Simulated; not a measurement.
# Se2TbRb, r2SCAN: a self-consistent calculation at fixed positions

Program: an electronic-structure code (development build), plane waves with its own PAW datasets. The cell is strained, with displaced atoms. It was generated, and needn't be a real material.

## Input

Lengths are in Å, energies in eV and positions fractional. Keys for the starting density, mixing and convergence are left out.

```yaml
crystal:
  lattice:
    - [2.132077, 3.654585, 0.035821]
    - [-2.046225, 3.605018, 0.025486]
    - [-0.009325, -2.353793, 7.829802]
  atoms:
    - { symbol: Se, position: [0.203801, 0.252666, 0.702146] }
    - { symbol: Se, position: [0.774079, 0.759814, 0.311014] }
    - { symbol: Tb, position: [0.506997, 0.500229, 0.499984] }
    - { symbol: Rb, position: [0.977748, 0.018096, 0.991293] }
kpoints:
  mp_grid: { grid: [5, 5, 3], shift: [0.0, 0.0, 0.5] }
magnetization:
  spin_polarized: true
scf:
  occupations: { method: fermi_dirac, width: 0.1473 }
hamiltonian:
  pseudopotentials: { kind: paw }
  xc: r2scan
basis:
  ecutwfc: 500
```

## Result

- Free energy: -24199.1780 eV per cell, -6049.7945 eV per atom (its zero depends on the PAW datasets)
- Energy extrapolated to zero smearing: -24199.1646 eV per cell
- Valence electrons: 60
- k-points at the start of the run: 38
- Spin: collinear
- Total spin moment of the cell: about 6.0 μB

Electrons near each atom are the smooth valence density's integral over a sphere (radii in Å: Se 1.40, Tb 1.40, Rb 1.40). The spheres may overlap, only waves up to 11 Å⁻¹ are summed, and the values aren't ionic charges. The spin moments are the program's own, from other spheres that don't overlap.

| Atom | Electrons | Spin moment, μB |
|---|---|---|
| Se 1 | 15.18 | -0.01 |
| Se 2 | 15.20 | -0.01 |
| Tb 3 | 16.65 | 5.94 |
| Rb 4 | 7.48 | 0.00 |

Long-wave Fourier components of the smooth valence density, as its integral over the cell times exp(-iG·r), in electrons:

| h k l | d, Å | Re | Im |
|---|---|---|---|
| 0 0 1 | 7.849 | -19.6 | 0.85 |
| 0 0 2 | 3.925 | -0.63 | 2.23 |
| 1 0 0 | 3.622 | -2.52 | 1.67 |
| 1 1 -1 | 3.577 | -5.41 | 0.62 |
| 0 1 0 | 3.546 | -7.28 | -0.58 |
| 1 1 0 | 3.484 | -5.64 | -1.16 |
| 1 0 -1 | 3.481 | -6.05 | -2.79 |
| 0 1 -1 | 3.425 | -5.19 | -0.88 |
| 1 0 1 | 3.125 | 35.2 | 0.86 |
| 0 1 1 | 3.067 | 36.7 | -1.96 |
| 1 1 -2 | 3.066 | 35.9 | 1.40 |
| 1 1 1 | 2.898 | 4.62 | 0.70 |
| 1 0 -2 | 2.872 | 2.24 | 2.08 |
| 0 1 -2 | 2.846 | 5.73 | -0.27 |

This state isn't known to be the ground state. An open f shell has many self-consistent states, and a run often ends in a higher one.
